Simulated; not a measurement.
# LuTl3, a composed functional: a self-consistent calculation at fixed positions

Program: an electronic-structure code (development build), plane waves with its own PAW datasets. The cell is strained, with displaced atoms. It was generated, and needn't be a real material.

## Input

Lengths are in Å, energies in eV and positions fractional. Keys for the starting density, mixing and convergence are left out.

```yaml
crystal:
  lattice:
    - [4.629196, 0.000811, 0.000403]
    - [0.000811, 4.629086, -0.001864]
    - [0.000403, -0.001864, 4.629944]
  atoms:
    - { symbol: Lu, position: [0.072567, 0.972402, 0.948257] }
    - { symbol: Tl, position: [0.967168, 0.559809, 0.504676] }
    - { symbol: Tl, position: [0.492842, 0.059422, 0.47572] }
    - { symbol: Tl, position: [0.48844, 0.446508, 0.965229] }
kpoints:
  mp_grid: { grid: [2, 2, 2], shift: [0, 0, 0] }
magnetization:
  spin_polarized: false
scf:
  occupations: { method: fermi_dirac }
hamiltonian:
  pseudopotentials: { kind: paw }
  xc: { exchange: pbe, correlation: pbe, exx: { coeff: 0.446 } }
basis:
  ecutwfc: 420
```

## Result

The hybrid ran on the mesh above. Its free energy and density were then corrected to a 4×4×4 mesh, by adding the change that a PBE run showed between the two meshes.

- Free energy: -49063.5001 eV per cell, -12265.8750 eV per atom (its zero depends on the PAW datasets)
- Valence electrons: 64
- k-points at the start of the run: 8
- Spin: not polarised

Electrons near each atom are the smooth valence density's integral over a sphere (radii in Å: Lu 1.40, Tl 1.40). The spheres may overlap, only waves up to 11 Å⁻¹ are summed, and the values aren't ionic charges.

| Atom | Electrons |
|---|---|
| Lu 1 | 22.81 |
| Tl 2 | 11.39 |
| Tl 3 | 11.43 |
| Tl 4 | 11.44 |

Long-wave Fourier components of the smooth valence density, as its integral over the cell times exp(-iG·r), in electrons:

| h k l | d, Å | Re | Im |
|---|---|---|---|
| 0 0 1 | 4.630 | 9.84 | 7.57 |
| 1 0 0 | 4.629 | 8.73 | -8.34 |
| 0 1 0 | 4.629 | 11.3 | 0.42 |
| 0 1 -1 | 3.275 | 10.7 | -2.37 |
| 1 0 1 | 3.274 | 10.4 | -4.37 |
| 1 1 0 | 3.274 | 9.46 | 1.70 |
| 1 0 -1 | 3.273 | 5.30 | -14.1 |
| 1 -1 0 | 3.273 | 8.53 | -19.8 |
| 0 1 1 | 3.272 | 8.80 | 3.27 |
| 1 1 -1 | 2.674 | 30.3 | -11.5 |
| 1 -1 1 | 2.673 | 31.4 | 1.39 |
| 1 1 1 | 2.672 | 32.5 | 1.96 |
| 1 -1 -1 | 2.672 | 25.2 | -10.7 |
| 0 0 2 | 2.315 | 25.4 | 11.9 |

This state isn't known to be the ground state.
